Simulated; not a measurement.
# Er, r2SCAN: a self-consistent calculation at fixed positions

Program: an electronic-structure code (development build), plane waves with its own PAW datasets. The cell is a known structure type with other elements put in, then strained and with its atoms displaced. It was generated, and needn't be a real material.

## Input

Lengths are in Å, energies in eV and positions fractional. Keys for the starting density, mixing and convergence are left out.

```yaml
crystal:
  lattice:
    - [-0.032513, 2.851594, 2.799242]
    - [2.8268, -0.026845, 2.793574]
    - [2.793416, 2.812541, 0.00654]
  atoms:
    - { symbol: Er, position: [0.101389, 0.813453, 0.103084], spin: 3.0 }
kpoints:
  mp_grid: { grid: [6, 6, 6], shift: [0.5, 0.5, 0.0] }
magnetization:
  spin_polarized: true
scf:
  occupations: { method: fermi_dirac }
hamiltonian:
  pseudopotentials: { kind: paw }
  xc: r2scan
basis:
  ecutwfc: 500
```

## Result

- Free energy: -12099.2766 eV per cell, -12099.2766 eV per atom (its zero depends on the PAW datasets)
- Energy extrapolated to zero smearing: -12099.2128 eV per cell
- Valence electrons: 22
- k-points at the start of the run: 108
- Spin: collinear
- Total spin moment of the cell: about 3.3 μB

Electrons near each atom are the smooth valence density's integral over a sphere (radii in Å: Er 1.40). The spheres may overlap, only waves up to 11 Å⁻¹ are summed, and the values aren't ionic charges. The spin moments are the program's own, from other spheres that don't overlap.

| Atom | Electrons | Spin moment, μB |
|---|---|---|
| Er 1 | 19.64 | 3.08 |

Long-wave Fourier components of the smooth valence density, as its integral over the cell times exp(-iG·r), in electrons:

| h k l | d, Å | Re | Im |
|---|---|---|---|
| 1 0 0 | 3.287 | 12.1 | -8.98 |
| 0 1 0 | 3.278 | 5.86 | 13.9 |
| 1 1 1 | 3.238 | 14.9 | -1.68 |
| 0 0 1 | 3.228 | 11.9 | -9.02 |
| 1 0 1 | 2.845 | 3.92 | -13.3 |
| 0 1 1 | 2.826 | 12.0 | 6.93 |
| 1 1 0 | 2.793 | 11.8 | 7.00 |
| 1 -1 0 | 2.029 | -2.47 | -10.2 |
| 2 1 1 | 1.997 | 7.52 | -7.00 |
| 0 1 -1 | 1.989 | -2.52 | 9.91 |
| 1 2 1 | 1.987 | 4.99 | 8.89 |
| 1 0 -1 | 1.986 | 10.2 | 0.11 |
| 1 1 2 | 1.982 | 7.38 | -7.02 |
| 2 0 1 | 1.725 | -2.91 | -7.94 |

This state isn't known to be the ground state. An open f shell has many self-consistent states, and a run often ends in a higher one.
